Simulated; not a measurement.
# NAsCa3, r2SCAN: a self-consistent calculation at fixed positions

Program: an electronic-structure code (development build), plane waves with its own PAW datasets. The cell is a known structure type with other elements put in, at an estimated volume. It was generated, and needn't be a real material.

## Input

Lengths are in Å, energies in eV and positions fractional. Keys for the starting density, mixing and convergence are left out.

```yaml
crystal:
  lattice:
    - [4.729709, 0.0, 0.0]
    - [0.0, 4.729709, 0.0]
    - [0.0, 0.0, 4.729709]
  atoms:
    - { symbol: "N", position: [0.5, 0.5, 0.5] }
    - { symbol: As, position: [0.0, 0.0, 0.0] }
    - { symbol: Ca, position: [0.0, 0.5, 0.5] }
    - { symbol: Ca, position: [0.5, 0.0, 0.5] }
    - { symbol: Ca, position: [0.5, 0.5, 0.0] }
kpoints:
  mp_grid: { grid: [4, 4, 4], shift: [0.5, 0.5, 0.5] }
magnetization:
  spin_polarized: false
scf:
  occupations: { method: fermi_dirac, width: 0.0151 }
  lower_state_search: "off"
hamiltonian:
  pseudopotentials: { kind: paw }
  xc: r2scan
basis:
  ecutwfc: 500
```

## Result

- Free energy: -10720.8732 eV per cell, -2144.1746 eV per atom (its zero depends on the PAW datasets)
- Energy extrapolated to zero smearing: -10720.8732 eV per cell
- Valence electrons: 50
- k-points at the start of the run: 4
- Spin: not polarised

Electrons near each atom are the smooth valence density's integral over a sphere (radii in Å: N 1.02, As 1.40, Ca 1.40). The spheres may overlap, only waves up to 11 Å⁻¹ are summed, and the values aren't ionic charges.

| Atom | Electrons |
|---|---|
| N 1 | 4.87 |
| As 2 | 14.04 |
| Ca 3 | 8.57 |
| Ca 4 | 8.57 |
| Ca 5 | 8.57 |

Long-wave Fourier components of the smooth valence density, as its integral over the cell times exp(-iG·r), in electrons:

| h k l | d, Å | Re | Im |
|---|---|---|---|
| 0 0 1 | 4.730 | 0.57 | 0.00 |
| 0 1 0 | 4.730 | 0.57 | 0.00 |
| 1 0 0 | 4.730 | 0.57 | 0.00 |
| 0 1 1 | 3.344 | 8.75 | 0.00 |
| 0 1 -1 | 3.344 | 8.75 | 0.00 |
| 1 0 1 | 3.344 | 8.75 | 0.00 |
| 1 0 -1 | 3.344 | 8.75 | 0.00 |
| 1 1 0 | 3.344 | 8.75 | 0.00 |
| 1 -1 0 | 3.344 | 8.75 | 0.00 |
| 1 1 1 | 2.731 | 21.7 | 0.00 |
| 1 1 -1 | 2.731 | 21.7 | 0.00 |
| 1 -1 1 | 2.731 | 21.7 | 0.00 |
| 1 -1 -1 | 2.731 | 21.7 | 0.00 |
| 0 0 2 | 2.365 | 24.5 | 0.00 |

This state isn't known to be the ground state.
